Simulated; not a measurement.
# Ge4Rh4Se4, PBE: a self-consistent calculation at fixed positions

Program: an electronic-structure code (development build), plane waves with its own PAW datasets. The cell is a known structure type with other elements put in, then strained and with its atoms displaced. It was generated, and needn't be a real material.

## Input

Lengths are in Å, energies in eV and positions fractional. Keys for the starting density, mixing and convergence are left out.

```yaml
crystal:
  lattice:
    - [6.27252, 0.114938, 0.149232]
    - [0.116028, 6.040606, 0.096924]
    - [0.148662, 0.095647, 5.924704]
  atoms:
    - { symbol: Ge, position: [0.372715, 0.171679, 0.668522] }
    - { symbol: Ge, position: [0.639019, 0.879775, 0.150717] }
    - { symbol: Ge, position: [0.103676, 0.134083, 0.084084] }
    - { symbol: Ge, position: [0.895129, 0.838924, 0.615677] }
    - { symbol: Rh, position: [0.013117, 0.737718, 0.017547] }
    - { symbol: Rh, position: [0.030339, 0.288103, 0.484304] }
    - { symbol: Rh, position: [0.48174, 0.724724, 0.490148] }
    - { symbol: Rh, position: [0.548633, 0.246186, 0.978388] }
    - { symbol: Se, position: [0.611945, 0.410969, 0.374478] }
    - { symbol: Se, position: [0.375011, 0.632054, 0.864779] }
    - { symbol: Se, position: [0.872105, 0.363296, 0.862533] }
    - { symbol: Se, position: [0.09808, 0.677394, 0.391485] }
kpoints:
  mp_grid: { grid: [3, 3, 3], shift: [0.5, 0.5, 0.0] }
magnetization:
  spin_polarized: false
scf:
  occupations: { method: fermi_dirac }
  lower_state_search: "off"
hamiltonian:
  pseudopotentials: { kind: paw }
  xc: pbe
basis:
  ecutwfc: 420
```

## Result

- Free energy: -64667.9650 eV per cell, -5388.9971 eV per atom (its zero depends on the PAW datasets)
- Energy extrapolated to zero smearing: -64667.8532 eV per cell
- Valence electrons: 188
- k-points at the start of the run: 14
- Spin: not polarised

Electrons near each atom are the smooth valence density's integral over a sphere (radii in Å: Ge 1.40, Rh 1.40, Se 1.40). The spheres may overlap, only waves up to 11 Å⁻¹ are summed, and the values aren't ionic charges.

| Atom | Electrons |
|---|---|
| Ge 1 | 12.99 |
| Ge 2 | 12.95 |
| Ge 3 | 12.89 |
| Ge 4 | 13.24 |
| Rh 5 | 16.51 |
| Rh 6 | 16.30 |
| Rh 7 | 16.67 |
| Rh 8 | 16.59 |
| Se 9 | 15.29 |
| Se 10 | 15.17 |
| Se 11 | 15.36 |
| Se 12 | 15.64 |

Long-wave Fourier components of the smooth valence density, as its integral over the cell times exp(-iG·r), in electrons:

| h k l | d, Å | Re | Im |
|---|---|---|---|
| 1 0 0 | 6.264 | 4.15 | 0.59 |
| 0 1 0 | 6.035 | -14.2 | 3.99 |
| 0 0 1 | 5.917 | 0.09 | 3.17 |
| 1 1 0 | 4.427 | 8.51 | 3.15 |
| 1 0 1 | 4.408 | 6.14 | 1.90 |
| 0 1 1 | 4.292 | 19.6 | -12.3 |
| 1 -1 0 | 4.269 | -1.52 | -5.24 |
| 1 0 -1 | 4.202 | -5.94 | 7.66 |
| 0 1 -1 | 4.162 | -0.17 | -6.52 |
| 1 1 1 | 3.645 | 4.15 | 12.5 |
| 1 -1 1 | 3.480 | -6.19 | -13.0 |
| 1 1 -1 | 3.453 | 4.49 | 12.7 |
| 1 -1 -1 | 3.445 | -9.49 | -8.71 |
| 2 0 0 | 3.132 | 49.3 | -8.91 |

This state isn't known to be the ground state.
